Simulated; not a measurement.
# Cu2O4Ga2, PBE +U: a self-consistent calculation at fixed positions

Program: an electronic-structure code (development build), plane waves with its own PAW datasets. The cell matches entry 1531589 of the Crystallography Open Database, at 1.045 times its volume per atom.

## Input

Lengths are in Å, energies in eV and positions fractional. Keys for the starting density, mixing and convergence are left out.

```yaml
crystal:
  lattice:
    - [3.05579129, 0.0, 0.0]
    - [-1.52789564, 2.64639036, 0.0]
    - [0.0, 0.0, 11.61109351]
  atoms:
    - { symbol: Cu, position: [0.3333, 0.6667, 0.25] }
    - { symbol: Cu, position: [0.6666, 0.3333, 0.75] }
    - { symbol: O, position: [0.3333, 0.6667, 0.0882] }
    - { symbol: O, position: [0.6666, 0.3333, 0.5882] }
    - { symbol: O, position: [0.3333, 0.6667, 0.4118] }
    - { symbol: O, position: [0.6667, 0.3334, 0.9118] }
    - { symbol: Ga, position: [0.0, 0.0, 0.0] }
    - { symbol: Ga, position: [0.0, 0.0, 0.5] }
kpoints:
  mp_grid: { grid: [7, 7, 2], shift: [0.0, 0.0, 0.5] }
magnetization:
  spin_polarized: true
scf:
  occupations: { method: fermi_dirac, width: 0.0259 }
hamiltonian:
  pseudopotentials: { kind: paw }
  xc: pbe
  hubbard:
    projectors: all-electron-ortho-atomic
    sites: [{ species: Cu, l: d, u_eff: 3.95 }]
basis:
  ecutwfc: 420
```

## Result

- Free energy: -23085.6341 eV per cell, -2885.7043 eV per atom (its zero depends on the PAW datasets)
- Energy extrapolated to zero smearing: -23085.6341 eV per cell
- Valence electrons: 88
- k-points at the start of the run: 49
- Spin: collinear, with every site's spin moment under 0.01 μB

Electrons near each atom are the smooth valence density's integral over a sphere (radii in Å: Cu 1.40, O 0.95, Ga 1.40). The spheres may overlap, only waves up to 11 Å⁻¹ are summed, and the values aren't ionic charges.

| Atom | Electrons |
|---|---|
| Cu 1 | 18.78 |
| Cu 2 | 18.78 |
| O 3 | 5.73 |
| O 4 | 5.73 |
| O 5 | 5.73 |
| O 6 | 5.73 |
| Ga 7 | 12.58 |
| Ga 8 | 12.58 |

Long-wave Fourier components of the smooth valence density, as the integral over the cell of the density times exp(-iG·r), in electrons:

| h k l | d, Å | Re | Im |
|---|---|---|---|
| 0 0 2 | 5.806 | -2.19 | 0.00 |
| 0 0 4 | 2.903 | 35.9 | 0.00 |
| 1 0 0 | 2.646 | -5.09 | -0.01 |
| 1 -1 0 | 2.646 | -5.09 | -0.01 |
| 0 1 0 | 2.646 | -5.08 | 0.00 |
| 1 0 1 | 2.580 | -30.7 | -0.01 |
| 1 0 -1 | 2.580 | 30.7 | 0.01 |
| 1 -1 1 | 2.580 | 30.7 | 0.01 |
| 1 -1 -1 | 2.580 | -30.7 | -0.01 |
| 0 1 1 | 2.580 | 30.7 | 0.00 |
| 0 1 -1 | 2.580 | -30.7 | 0.00 |
| 1 0 2 | 2.408 | 25.5 | 0.01 |
| 1 0 -2 | 2.408 | 25.5 | 0.00 |
| 1 -1 2 | 2.408 | 25.5 | 0.00 |

This state isn't known to be the ground state.
